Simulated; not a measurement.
# ZnWF6Sr2, PBE: a self-consistent calculation at fixed positions

Program: an electronic-structure code (development build), plane waves with its own PAW datasets. The cell is a known structure type with other elements put in, at an estimated volume. It was generated, and needn't be a real material.

## Input

Lengths are in Å, energies in eV and positions fractional. Keys for the starting density, mixing and convergence are left out.

```yaml
crystal:
  lattice:
    - [0.0, 4.204981, 4.204981]
    - [4.204981, 0.0, 4.204981]
    - [4.204981, 4.204981, 0.0]
  atoms:
    - { symbol: Zn, position: [0.5, 0.5, 0.5] }
    - { symbol: W, position: [0.0, 0.0, 0.0] }
    - { symbol: F, position: [0.725, 0.275, 0.275] }
    - { symbol: F, position: [0.275, 0.725, 0.275] }
    - { symbol: F, position: [0.275, 0.725, 0.725] }
    - { symbol: F, position: [0.725, 0.275, 0.725] }
    - { symbol: F, position: [0.275, 0.275, 0.725] }
    - { symbol: F, position: [0.725, 0.725, 0.275] }
    - { symbol: Sr, position: [0.25, 0.25, 0.25] }
    - { symbol: Sr, position: [0.75, 0.75, 0.75] }
kpoints:
  mp_grid: { grid: [4, 4, 4], shift: [0.0, 0.0, 0.0] }
magnetization:
  spin_polarized: false
scf:
  occupations: { method: fermi_dirac }
  lower_state_search: "off"
hamiltonian:
  pseudopotentials: { kind: paw }
  xc: pbe
basis:
  ecutwfc: 420
```

## Result

- Free energy: -25643.3844 eV per cell, -2564.3384 eV per atom (its zero depends on the PAW datasets)
- Energy extrapolated to zero smearing: -25643.2419 eV per cell
- Valence electrons: 88
- k-points at the start of the run: 8
- Spin: not polarised

Electrons near each atom are the smooth valence density's integral over a sphere (radii in Å: Zn 1.40, W 1.40, F 0.96, Sr 1.40). The spheres may overlap, only waves up to 11 Å⁻¹ are summed, and the values aren't ionic charges.

| Atom | Electrons |
|---|---|
| Zn 1 | 12.80 |
| W 2 | 12.31 |
| F 3 | 6.73 |
| F 4 | 6.73 |
| F 5 | 6.73 |
| F 6 | 6.73 |
| F 7 | 6.73 |
| F 8 | 6.73 |
| Sr 9 | 7.95 |
| Sr 10 | 7.95 |

Long-wave Fourier components of the smooth valence density, as its integral over the cell times exp(-iG·r), in electrons:

| h k l | d, Å | Re | Im |
|---|---|---|---|
| 0 0 1 | 4.856 | -5.37 | 0.00 |
| 0 1 0 | 4.856 | -5.37 | 0.00 |
| 1 0 0 | 4.856 | -5.37 | 0.00 |
| 1 1 1 | 4.856 | -5.37 | 0.00 |
| 0 1 1 | 4.205 | 20.1 | 0.00 |
| 1 0 1 | 4.205 | 20.1 | 0.00 |
| 1 1 0 | 4.205 | 20.1 | 0.00 |
| 0 1 -1 | 2.973 | 15.0 | 0.00 |
| 1 0 -1 | 2.973 | 15.0 | 0.00 |
| 1 1 2 | 2.973 | 15.0 | 0.00 |
| 1 2 1 | 2.973 | 15.0 | 0.00 |
| 1 -1 0 | 2.973 | 15.0 | 0.00 |
| 2 1 1 | 2.973 | 15.0 | 0.00 |
| 1 2 2 | 2.536 | -0.33 | 0.00 |

This state isn't known to be the ground state.
